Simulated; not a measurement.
# Tm4Hg4, PBE +U: a self-consistent calculation at fixed positions

Program: an electronic-structure code (development build), plane waves with its own PAW datasets. The cell is strained, with displaced atoms. It was generated, and needn't be a real material.

## Input

Lengths are in Å, energies in eV and positions fractional. Keys for the starting density, mixing and convergence are left out.

```yaml
crystal:
  lattice:
    - [7.191347, 3.437661, 0.161579]
    - [-0.130464, 7.13625, 0.185103]
    - [0.034514, 0.092551, 3.456263]
  atoms:
    - { symbol: Tm, position: [0.259042, 0.151177, 0.508049], spin: 2.0 }
    - { symbol: Tm, position: [0.23452, 0.65713, 0.540551], spin: -2.0 }
    - { symbol: Tm, position: [0.775805, 0.375669, 0.429376], spin: 2.0 }
    - { symbol: Tm, position: [0.764715, 0.856534, 0.475589], spin: -2.0 }
    - { symbol: Hg, position: [0.028782, 0.937445, 0.081004] }
    - { symbol: Hg, position: [0.988634, 0.540774, 0.030676] }
    - { symbol: Hg, position: [0.50039, 0.214453, 0.936632] }
    - { symbol: Hg, position: [0.504827, 0.732681, 0.912901] }
kpoints:
  mp_grid: { grid: [3, 3, 5], shift: [0.5, 0.0, 0.5] }
magnetization:
  spin_polarized: true
scf:
  occupations: { method: fermi_dirac }
hamiltonian:
  pseudopotentials: { kind: paw }
  xc: pbe
  hubbard:
    projectors: all-electron-ortho-atomic
    sites: [{ species: Tm, l: f, u_eff: 4.71 }]
basis:
  ecutwfc: 420
```

## Result

- Free energy: -106898.6664 eV per cell, -13362.3333 eV per atom (its zero depends on the PAW datasets)
- Energy extrapolated to zero smearing: -106898.5951 eV per cell
- Valence electrons: 172
- k-points at the start of the run: 23
- Spin: collinear
- Total spin moment of the cell: about 0.0 μB

Electrons near each atom are the smooth valence density's integral over a sphere (radii in Å: Tm 1.40, Hg 1.40). The spheres may overlap, only waves up to 11 Å⁻¹ are summed, and the values aren't ionic charges. The spin moments are the program's own, from other spheres that don't overlap.

| Atom | Electrons | Spin moment, μB |
|---|---|---|
| Tm 1 | 21.05 | 1.05 |
| Tm 2 | 21.23 | -1.05 |
| Tm 3 | 20.99 | 1.04 |
| Tm 4 | 21.15 | -1.06 |
| Hg 5 | 18.91 | 0.00 |
| Hg 6 | 18.91 | 0.00 |
| Hg 7 | 18.79 | 0.00 |
| Hg 8 | 18.78 | 0.00 |

Long-wave Fourier components of the smooth valence density, as the integral over the cell of the density times exp(-iG·r), in electrons:

| h k l | d, Å | Re | Im |
|---|---|---|---|
| 1 0 0 | 7.252 | 5.90 | -1.64 |
| 0 1 0 | 6.491 | 0.02 | 13.9 |
| 1 1 0 | 6.303 | -7.00 | 6.05 |
| 1 -1 0 | 4.071 | -4.32 | -16.7 |
| 2 1 0 | 3.933 | 9.13 | 1.50 |
| 2 0 0 | 3.626 | -11.9 | 3.43 |
| 1 2 0 | 3.563 | -15.5 | 23.1 |
| 0 0 1 | 3.452 | -15.4 | -1.58 |
| 0 2 0 | 3.245 | -19.5 | -3.98 |
| 2 2 0 | 3.152 | 5.19 | -7.94 |
| 1 0 1 | 3.143 | 9.41 | -21.0 |
| 1 1 1 | 3.102 | -1.11 | 0.88 |
| 0 1 1 | 3.099 | -5.19 | 3.23 |
| 1 0 -1 | 3.092 | -16.6 | 21.9 |

This state isn't known to be the ground state. An open f shell has many self-consistent states, and a run often ends in a higher one.
